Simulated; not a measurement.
# Ir2Pd2S2, r2SCAN: a self-consistent calculation at fixed positions

Program: an electronic-structure code (development build), plane waves with its own PAW datasets. The cell is disordered. It was generated, and needn't be a real material.

## Input

Lengths are in Å, energies in eV and positions fractional. Keys for the starting density, mixing and convergence are left out.

```yaml
crystal:
  lattice:
    - [5.33715, 0.052854, -0.830068]
    - [-0.467627, 4.294466, -0.137311]
    - [0.209765, 0.697188, 3.725703]
  atoms:
    - { symbol: Ir, position: [0.366351, 0.017715, 0.042401] }
    - { symbol: Ir, position: [0.065761, 0.805142, 0.531808] }
    - { symbol: Pd, position: [0.869466, 0.253044, 0.757059] }
    - { symbol: Pd, position: [0.637193, 0.521599, 0.17156] }
    - { symbol: S, position: [0.580896, 0.8374, 0.606034] }
    - { symbol: S, position: [0.19213, 0.48581, 0.128527] }
kpoints:
  mp_grid: { grid: [4, 4, 5], shift: [0.5, 0.0, 0.0] }
magnetization:
  spin_polarized: false
scf:
  occupations: { method: fermi_dirac }
  lower_state_search: "off"
hamiltonian:
  pseudopotentials: { kind: paw }
  xc: r2scan
basis:
  ecutwfc: 500
```

## Result

- Free energy: -39678.0813 eV per cell, -6613.0135 eV per atom (its zero depends on the PAW datasets)
- Energy extrapolated to zero smearing: -39678.0060 eV per cell
- Valence electrons: 82
- k-points at the start of the run: 40
- Spin: not polarised

Electrons near each atom are the smooth valence density's integral over a sphere (radii in Å: Ir 1.40, Pd 1.40, S 1.32). The spheres may overlap, only waves up to 11 Å⁻¹ are summed, and the values aren't ionic charges.

| Atom | Electrons |
|---|---|
| Ir 1 | 16.37 |
| Ir 2 | 16.16 |
| Pd 3 | 17.63 |
| Pd 4 | 17.73 |
| S 5 | 5.78 |
| S 6 | 5.76 |

Long-wave Fourier components of the smooth valence density, as its integral over the cell times exp(-iG·r), in electrons:

| h k l | d, Å | Re | Im |
|---|---|---|---|
| 1 0 0 | 5.360 | 1.67 | 4.83 |
| 0 1 0 | 4.263 | 0.87 | 1.21 |
| 0 0 1 | 3.743 | 6.39 | 0.49 |
| 1 -1 0 | 3.474 | -8.25 | -14.3 |
| 1 1 0 | 3.214 | 11.2 | -17.0 |
| 1 0 -1 | 3.195 | -12.4 | -18.3 |
| 0 1 1 | 3.027 | 7.42 | -1.28 |
| 1 0 1 | 2.957 | -20.3 | 14.8 |
| 1 -1 -1 | 2.787 | 12.3 | 12.0 |
| 2 0 0 | 2.680 | 2.23 | -0.76 |
| 0 1 -1 | 2.638 | -10.2 | -19.4 |
| 1 1 1 | 2.507 | -9.13 | -8.78 |
| 1 1 -1 | 2.375 | -5.83 | -17.1 |
| 1 -1 1 | 2.359 | -12.5 | -13.0 |

This state isn't known to be the ground state.
